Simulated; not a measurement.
# Te2Ni6O12, LDA: a self-consistent calculation at fixed positions

Program: an electronic-structure code (development build), plane waves with its own PAW datasets. The cell is strained, with displaced atoms. It was generated, and needn't be a real material.

## Input

Lengths are in Å, energies in eV and positions fractional. Keys for the starting density, mixing and convergence are left out.

```yaml
crystal:
  lattice:
    - [7.918735, 4.377445, 0.000311]
    - [-2.700354, 4.482712, -0.015649]
    - [-2.662798, 1.499686, 4.671714]
  atoms:
    - { symbol: Te, position: [0.352967, 0.940083, 0.127449] }
    - { symbol: Te, position: [0.859037, 0.426051, 0.135733] }
    - { symbol: Ni, position: [0.252524, 0.248337, 0.508342] }
    - { symbol: Ni, position: [0.745423, 0.739677, 0.501977] }
    - { symbol: Ni, position: [0.114533, 0.665098, 0.642495] }
    - { symbol: Ni, position: [0.609639, 0.170252, 0.638291] }
    - { symbol: Ni, position: [0.01433, 0.968025, 0.040653] }
    - { symbol: Ni, position: [0.495964, 0.491008, 0.00947] }
    - { symbol: O, position: [0.449246, 0.93311, 0.837025] }
    - { symbol: O, position: [0.957886, 0.427482, 0.849575] }
    - { symbol: O, position: [0.303426, 0.371297, 0.843447] }
    - { symbol: O, position: [0.806213, 0.880072, 0.862906] }
    - { symbol: O, position: [0.154385, 0.934757, 0.841899] }
    - { symbol: O, position: [0.665775, 0.422774, 0.85318] }
    - { symbol: O, position: [0.227609, 0.956631, 0.340349] }
    - { symbol: O, position: [0.722735, 0.452138, 0.341396] }
    - { symbol: O, position: [0.397815, 0.513891, 0.330492] }
    - { symbol: O, position: [0.902626, 0.006439, 0.329295] }
    - { symbol: O, position: [0.046917, 0.532423, 0.317708] }
    - { symbol: O, position: [0.54062, 0.014616, 0.342923] }
kpoints:
  mp_grid: { grid: [2, 4, 4], shift: [0.0, 0.5, 0.0] }
magnetization:
  spin_polarized: false
scf:
  occupations: { method: methfessel_paxton, width: 0.0518 }
  lower_state_search: "off"
hamiltonian:
  pseudopotentials: { kind: paw }
  xc: lda
basis:
  ecutwfc: 420
```

## Result

- Free energy: -54938.6206 eV per cell, -2746.9310 eV per atom (its zero depends on the PAW datasets)
- Energy extrapolated to zero smearing: -54938.6205 eV per cell
- Valence electrons: 212
- k-points at the start of the run: 16
- Spin: not polarised

Electrons near each atom are the smooth valence density's integral over a sphere (radii in Å: Te 1.40, Ni 1.38, O 0.95). The spheres may overlap, only waves up to 11 Å⁻¹ are summed, and the values aren't ionic charges.

| Atom | Electrons |
|---|---|
| Te 1 | 15.03 |
| Te 2 | 14.97 |
| Ni 3 | 17.61 |
| Ni 4 | 17.44 |
| Ni 5 | 17.47 |
| Ni 6 | 17.47 |
| Ni 7 | 17.80 |
| Ni 8 | 17.60 |
| O 9 | 5.58 |
| O 10 | 5.57 |
| O 11 | 5.64 |
| O 12 | 5.56 |
| O 13 | 5.60 |
| O 14 | 5.60 |
| O 15 | 5.69 |
| O 16 | 5.63 |
| O 17 | 5.63 |
| O 18 | 5.64 |
| O 19 | 5.67 |
| O 20 | 5.65 |

Long-wave Fourier components of the smooth valence density, as its integral over the cell times exp(-iG·r), in electrons:

| h k l | d, Å | Re | Im |
|---|---|---|---|
| 1 0 0 | 8.606 | -0.34 | -3.22 |
| 1 0 -1 | 4.771 | 0.92 | 2.19 |
| 0 0 1 | 4.679 | -1.59 | 1.05 |
| 0 1 0 | 4.577 | -0.55 | 0.96 |
| 0 1 1 | 4.554 | 2.01 | -1.04 |
| 1 -1 -1 | 4.366 | 4.81 | 2.64 |
| 2 0 0 | 4.303 | -2.39 | -5.86 |
| 1 1 0 | 4.253 | 0.46 | 6.69 |
| 1 -1 0 | 3.858 | 8.44 | -32.3 |
| 2 0 -1 | 3.801 | 12.6 | 35.4 |
| 1 1 1 | 3.753 | 13.6 | -32.4 |
| 1 0 1 | 3.666 | 2.87 | -4.83 |
| 2 -1 -1 | 3.457 | -1.92 | -3.65 |
| 2 1 0 | 3.337 | 2.81 | 0.25 |

This state isn't known to be the ground state.
